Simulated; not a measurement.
# Ba2Co2Te4, PBE: a self-consistent calculation at fixed positions

Program: an electronic-structure code (development build), plane waves with its own PAW datasets. The cell is a known structure type with other elements put in, then strained and with its atoms displaced. It was generated, and needn't be a real material.

## Input

Lengths are in Å, energies in eV and positions fractional. Keys for the starting density, mixing and convergence are left out.

```yaml
crystal:
  lattice:
    - [5.215868, 0.144972, -0.021202]
    - [0.283319, 9.434916, -0.301088]
    - [-0.060309, -0.155046, 5.030444]
  atoms:
    - { symbol: Ba, position: [0.726415, 0.189737, 0.7497] }
    - { symbol: Ba, position: [0.266819, 0.803032, 0.24684] }
    - { symbol: Co, position: [0.769407, 0.585006, 0.738206] }
    - { symbol: Co, position: [0.262817, 0.403818, 0.248364] }
    - { symbol: Te, position: [0.745034, 0.840832, 0.738802] }
    - { symbol: Te, position: [0.228282, 0.144462, 0.253692] }
    - { symbol: Te, position: [0.736624, 0.494486, 0.238792] }
    - { symbol: Te, position: [0.258176, 0.502488, 0.739985] }
kpoints:
  mp_grid: { grid: [4, 2, 4], shift: [0.0, 0.0, 0.5] }
magnetization:
  spin_polarized: false
scf:
  occupations: { method: fermi_dirac }
  lower_state_search: "off"
hamiltonian:
  pseudopotentials: { kind: paw }
  xc: pbe
basis:
  ecutwfc: 420
```

## Result

- Free energy: -50077.0877 eV per cell, -6259.6360 eV per atom (its zero depends on the PAW datasets)
- Energy extrapolated to zero smearing: -50076.9534 eV per cell
- Valence electrons: 118
- k-points at the start of the run: 16
- Spin: not polarised

Electrons near each atom are the smooth valence density's integral over a sphere (radii in Å: Ba 1.40, Co 1.39, Te 1.40). The spheres may overlap, only waves up to 11 Å⁻¹ are summed, and the values aren't ionic charges.

| Atom | Electrons |
|---|---|
| Ba 1 | 7.34 |
| Ba 2 | 7.34 |
| Co 3 | 16.61 |
| Co 4 | 16.54 |
| Te 5 | 14.23 |
| Te 6 | 14.22 |
| Te 7 | 14.12 |
| Te 8 | 14.12 |

Long-wave Fourier components of the smooth valence density, as its integral over the cell times exp(-iG·r), in electrons:

| h k l | d, Å | Re | Im |
|---|---|---|---|
| 0 1 0 | 9.410 | -34.1 | -0.31 |
| 1 0 0 | 5.209 | -1.46 | -0.03 |
| 0 0 1 | 5.023 | -1.95 | -0.07 |
| 0 2 0 | 4.705 | 20.0 | 0.17 |
| 1 1 0 | 4.671 | -23.1 | -0.95 |
| 0 1 -1 | 4.550 | 25.9 | 0.17 |
| 1 -1 0 | 4.451 | 25.8 | -1.28 |
| 0 1 1 | 4.321 | -25.4 | -2.28 |
| 1 0 -1 | 3.640 | 36.3 | -1.44 |
| 1 2 0 | 3.595 | 8.63 | -4.11 |
| 1 0 1 | 3.592 | -36.4 | 0.81 |
| 0 2 -1 | 3.545 | -11.3 | 0.57 |
| 1 1 -1 | 3.496 | 17.2 | 3.16 |
| 1 -2 0 | 3.397 | -9.27 | 4.06 |

This state isn't known to be the ground state.
